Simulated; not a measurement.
# Rh5Dy, PBE: a self-consistent calculation at fixed positions

Program: an electronic-structure code (development build), plane waves with its own PAW datasets. The cell matches entry 1524405 of the Crystallography Open Database, at 1.000 times its volume per atom.

## Input

Lengths are in Å, energies in eV and positions fractional. Keys for the starting density, mixing and convergence are left out.

```yaml
crystal:
  lattice:
    - [5.14458513, 0.0, 0.0]
    - [-2.57229257, 4.45533674, 0.0]
    - [0.0, 0.0, 4.29448845]
  atoms:
    - { symbol: Rh, position: [0.3333, 0.6667, 0.0], spin: 1.0 }
    - { symbol: Rh, position: [0.6666, 0.3333, 0.0], spin: 1.0 }
    - { symbol: Dy, position: [0.0, 0.0, 0.0], spin: 5.0 }
    - { symbol: Rh, position: [0.5, 0.0, 0.5], spin: 1.0 }
    - { symbol: Rh, position: [0.5, 0.5, 0.5], spin: 1.0 }
    - { symbol: Rh, position: [0.0, 0.5, 0.5], spin: 1.0 }
kpoints:
  mp_grid: { grid: [4, 4, 4], shift: [0.0, 0.0, 0.5] }
magnetization:
  spin_polarized: true
scf:
  occupations: { method: fermi_dirac }
hamiltonian:
  pseudopotentials: { kind: paw }
  xc: pbe
basis:
  ecutwfc: 420
```

## Result

- Free energy: -42621.3805 eV per cell, -7103.5634 eV per atom (its zero depends on the PAW datasets)
- Energy extrapolated to zero smearing: -42621.2101 eV per cell
- Valence electrons: 105
- k-points at the start of the run: 32 (the crystal's symmetry wasn't imposed)
- Spin: collinear
- Total spin moment of the cell: about 5.2 μB

Electrons near each atom are the smooth valence density's integral over a sphere (radii in Å: Rh 1.40, Dy 1.40). The spheres may overlap, only waves up to 11 Å⁻¹ are summed, and the values aren't ionic charges. The spin moments are the program's own, from other spheres that don't overlap.

| Atom | Electrons | Spin moment, μB |
|---|---|---|
| Rh 1 | 16.45 | 0.15 |
| Rh 2 | 16.45 | 0.15 |
| Dy 3 | 17.77 | 4.79 |
| Rh 4 | 16.51 | 0.03 |
| Rh 5 | 16.51 | 0.03 |
| Rh 6 | 16.51 | 0.03 |

Long-wave Fourier components of the smooth valence density, as its integral over the cell times exp(-iG·r), in electrons:

| h k l | d, Å | Re | Im |
|---|---|---|---|
| 1 -1 0 | 4.455 | -11.5 | 0.00 |
| 1 0 0 | 4.455 | -11.5 | 0.00 |
| 0 1 0 | 4.455 | -11.5 | 0.00 |
| 0 0 1 | 4.295 | 2.12 | 0.00 |
| 1 -1 1 | 3.092 | 12.8 | 0.00 |
| 1 -1 -1 | 3.092 | 12.8 | 0.00 |
| 1 0 1 | 3.092 | 12.8 | 0.00 |
| 1 0 -1 | 3.092 | 12.8 | 0.00 |
| 0 1 1 | 3.092 | 12.8 | 0.00 |
| 0 1 -1 | 3.092 | 12.8 | 0.00 |
| 2 -1 0 | 2.572 | 20.1 | 0.01 |
| 1 -2 0 | 2.572 | 20.1 | 0.01 |
| 1 1 0 | 2.572 | 20.1 | 0.01 |
| 2 -2 0 | 2.228 | 25.1 | 0.00 |

This state isn't known to be the ground state. An open f shell has many self-consistent states, and a run often ends in a higher one.
